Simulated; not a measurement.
# Ga2Na2P4K4, a composed functional: a self-consistent calculation at fixed positions

Program: an electronic-structure code (development build), plane waves with its own PAW datasets. The cell matches entry 8104512 of the Crystallography Open Database, at 1.041 times its volume per atom.

## Input

Lengths are in Å, energies in eV and positions fractional. Keys for the starting density, mixing and convergence are left out.

```yaml
crystal:
  lattice:
    - [0.0, 0.0, 6.487416]
    - [6.702278, 0.0, 0.0]
    - [3.351139, 7.34281, -3.243708]
  atoms:
    - { symbol: Ga, position: [0.75, 0.5, 0.0] }
    - { symbol: Ga, position: [0.25, 0.5, 0.0] }
    - { symbol: Na, position: [0.25, 0.0, 0.0] }
    - { symbol: Na, position: [0.75, 0.0, 0.0] }
    - { symbol: P, position: [0.59198, 0.60648, 0.18396] }
    - { symbol: P, position: [0.40802, 0.39352, 0.81604] }
    - { symbol: P, position: [0.90802, 0.79044, 0.81604] }
    - { symbol: P, position: [0.09198, 0.20956, 0.18396] }
    - { symbol: K, position: [0.82476, 0.41737, 0.64952] }
    - { symbol: K, position: [0.17524, 0.58263, 0.35048] }
    - { symbol: K, position: [0.67524, 0.06689, 0.35048] }
    - { symbol: K, position: [0.32476, 0.93311, 0.64952] }
kpoints:
  mp_grid: { grid: [3, 3, 3], shift: [0.0, 0.0, 0.5] }
magnetization:
  spin_polarized: false
scf:
  occupations: { method: gaussian, width: 0.0595 }
  lower_state_search: "off"
hamiltonian:
  pseudopotentials: { kind: paw }
  xc: { exchange: pbe, correlation: lyp }
basis:
  ecutwfc: 420
```

## Result

- Free energy: -19730.1608 eV per cell, -1644.1801 eV per atom (its zero depends on the PAW datasets)
- Energy extrapolated to zero smearing: -19730.1608 eV per cell
- Valence electrons: 100
- k-points at the start of the run: 8
- Spin: not polarised

Electrons near each atom are the smooth valence density's integral over a sphere (radii in Å: Ga 1.40, Na 1.40, P 1.39, K 1.40). The spheres may overlap, only waves up to 11 Å⁻¹ are summed, and the values aren't ionic charges.

| Atom | Electrons |
|---|---|
| Ga 1 | 12.06 |
| Ga 2 | 12.06 |
| Na 3 | 8.34 |
| Na 4 | 8.34 |
| P 5 | 4.46 |
| P 6 | 4.46 |
| P 7 | 4.46 |
| P 8 | 4.46 |
| K 9 | 7.83 |
| K 10 | 7.83 |
| K 11 | 7.83 |
| K 12 | 7.83 |

Long-wave Fourier components of the smooth valence density, as its integral over the cell times exp(-iG·r), in electrons:

| h k l | d, Å | Re | Im |
|---|---|---|---|
| 0 0 1 | 7.343 | 29.4 | 0.00 |
| 0 1 0 | 6.097 | -10.8 | 0.00 |
| 0 1 1 | 6.097 | -10.8 | 0.00 |
| 0 1 2 | 3.953 | -6.16 | 0.00 |
| 0 1 -1 | 3.953 | -6.16 | 0.00 |
| 1 1 1 | 3.935 | 9.50 | 0.00 |
| 1 1 -1 | 3.935 | -9.50 | 0.00 |
| 1 -1 0 | 3.935 | -9.50 | 0.00 |
| 1 -1 -2 | 3.935 | 9.50 | 0.00 |
| 0 0 2 | 3.671 | 19.8 | 0.00 |
| 0 2 1 | 3.351 | 3.69 | 0.00 |
| 2 0 -1 | 3.244 | -2.01 | 0.00 |
| 0 2 0 | 3.049 | 41.2 | 0.00 |
| 0 2 2 | 3.049 | 41.2 | 0.00 |

This state isn't known to be the ground state.
